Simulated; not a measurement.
# Ge2Nd2Co2, PBE: a self-consistent calculation at fixed positions

Program: an electronic-structure code (development build), plane waves with its own PAW datasets. The cell is disordered. It was generated, and needn't be a real material.

## Input

Lengths are in Å, energies in eV and positions fractional. Keys for the starting density, mixing and convergence are left out.

```yaml
crystal:
  lattice:
    - [4.615779, 0.720813, 1.585215]
    - [-0.381818, 5.593586, -0.257181]
    - [0.326227, 0.14746, 5.119348]
  atoms:
    - { symbol: Ge, position: [0.068163, 0.789638, 0.215957] }
    - { symbol: Ge, position: [0.555903, 0.584455, 0.031529] }
    - { symbol: Nd, position: [0.848485, 0.117723, 0.709057] }
    - { symbol: Nd, position: [0.257492, 0.590432, 0.642003] }
    - { symbol: Co, position: [0.569437, 0.968581, 0.290076] }
    - { symbol: Co, position: [0.905068, 0.38729, 0.2086] }
kpoints:
  mp_grid: { grid: [4, 3, 4], shift: [0.0, 0.0, 0.5] }
magnetization:
  spin_polarized: false
scf:
  occupations: { method: fermi_dirac }
  lower_state_search: "off"
hamiltonian:
  pseudopotentials: { kind: paw }
  xc: pbe
basis:
  ecutwfc: 420
```

## Result

- Free energy: -33500.8707 eV per cell, -5583.4784 eV per atom (its zero depends on the PAW datasets)
- Energy extrapolated to zero smearing: -33500.2938 eV per cell
- Valence electrons: 90
- k-points at the start of the run: 24
- Spin: not polarised

Electrons near each atom are the smooth valence density's integral over a sphere (radii in Å: Ge 1.40, Nd 1.40, Co 1.39). The spheres may overlap, only waves up to 11 Å⁻¹ are summed, and the values aren't ionic charges.

| Atom | Electrons |
|---|---|
| Ge 1 | 13.15 |
| Ge 2 | 13.13 |
| Nd 3 | 11.56 |
| Nd 4 | 11.65 |
| Co 5 | 16.44 |
| Co 6 | 16.46 |

Long-wave Fourier components of the smooth valence density, as its integral over the cell times exp(-iG·r), in electrons:

| h k l | d, Å | Re | Im |
|---|---|---|---|
| 0 1 0 | 5.592 | -5.34 | 9.74 |
| 0 0 1 | 4.732 | 5.41 | -25.5 |
| 1 0 0 | 4.539 | 3.64 | 11.9 |
| 1 0 1 | 4.181 | 6.87 | 5.12 |
| 0 1 -1 | 3.707 | -19.0 | 6.45 |
| 1 1 0 | 3.675 | 9.27 | -1.62 |
| 0 1 1 | 3.524 | -4.87 | -0.18 |
| 1 1 1 | 3.398 | -3.84 | 4.34 |
| 1 -1 0 | 3.391 | -20.4 | 15.0 |
| 1 -1 1 | 3.302 | -1.18 | 11.4 |
| 0 2 0 | 2.796 | 12.5 | 1.64 |
| 1 0 -1 | 2.782 | -10.4 | 7.66 |
| 1 1 -1 | 2.575 | 12.5 | -26.4 |
| 1 0 2 | 2.538 | -18.6 | -17.4 |

This state isn't known to be the ground state.
